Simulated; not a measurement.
# H2O2S4La2, a composed functional: a self-consistent calculation at fixed positions

Program: an electronic-structure code (development build), plane waves with its own PAW datasets. The cell is a known structure type with other elements put in, at an estimated volume. It was generated, and needn't be a real material.

## Input

Lengths are in Å, energies in eV and positions fractional. Keys for the starting density, mixing and convergence are left out.

```yaml
crystal:
  lattice:
    - [0.0, 0.0, 3.671332]
    - [0.02755, -7.892815, 0.0]
    - [5.717075, 0.0, 1.835666]
  atoms:
    - { symbol: H, position: [0.5, 0.5, 0.0] }
    - { symbol: H, position: [0.0, 0.0, 0.0] }
    - { symbol: O, position: [0.834, 0.939, 0.332] }
    - { symbol: O, position: [0.166, 0.061, 0.668] }
    - { symbol: S, position: [0.5444, 0.8014, 0.9112] }
    - { symbol: S, position: [0.4556, 0.1986, 0.0888] }
    - { symbol: La, position: [0.26579, 0.79306, 0.46842] }
    - { symbol: La, position: [0.73421, 0.20694, 0.53158] }
    - { symbol: S, position: [0.8634, 0.5303, 0.2732] }
    - { symbol: S, position: [0.1366, 0.4697, 0.7268] }
kpoints:
  mp_grid: { grid: [3, 1, 2], shift: [0, 0, 0] }
magnetization:
  spin_polarized: false
scf:
  occupations: { method: fermi_dirac }
hamiltonian:
  pseudopotentials: { kind: paw }
  xc: { preset: r2scan0, exx: 0.077 }
basis:
  ecutwfc: 500
```

## Result

The hybrid ran on the mesh above. Its free energy and density were then corrected to a 5×3×3 mesh, by adding the change that an r2SCAN run showed between the two meshes.

- Free energy: -17322.8224 eV per cell, -1732.2822 eV per atom (its zero depends on the PAW datasets)
- Valence electrons: 60
- k-points at the start of the run: 4
- Spin: not polarised

Electrons near each atom are the smooth valence density's integral over a sphere (radii in Å: H 0.66, O 0.95, S 1.32, La 1.40). The spheres may overlap, only waves up to 11 Å⁻¹ are summed, and the values aren't ionic charges.

| Atom | Electrons |
|---|---|
| H 1 | 0.37 |
| H 2 | 0.32 |
| O 3 | 5.68 |
| O 4 | 5.68 |
| S 5 | 4.99 |
| S 6 | 4.99 |
| La 7 | 8.29 |
| La 8 | 8.29 |
| S 9 | 5.09 |
| S 10 | 5.09 |

Long-wave Fourier components of the smooth valence density, as its integral over the cell times exp(-iG·r), in electrons:

| h k l | d, Å | Re | Im |
|---|---|---|---|
| 0 1 0 | 7.893 | 8.67 | 0.00 |
| 0 0 1 | 5.717 | -12.8 | 0.00 |
| 0 1 1 | 4.638 | -1.60 | 0.00 |
| 0 1 -1 | 4.622 | -8.57 | 0.00 |
| 0 2 0 | 3.946 | -0.39 | 0.00 |
| 1 0 0 | 3.496 | 2.10 | 0.00 |
| 1 0 1 | 3.496 | 2.10 | 0.00 |
| 0 2 1 | 3.253 | 3.13 | 0.00 |
| 0 2 -1 | 3.243 | -2.24 | 0.00 |
| 1 1 1 | 3.197 | -3.31 | 0.00 |
| 1 -1 0 | 3.197 | -3.31 | 0.00 |
| 1 1 0 | 3.195 | 3.05 | 0.00 |
| 1 -1 1 | 3.195 | 3.06 | 0.00 |
| 0 0 2 | 2.858 | 0.62 | 0.00 |

This state isn't known to be the ground state.
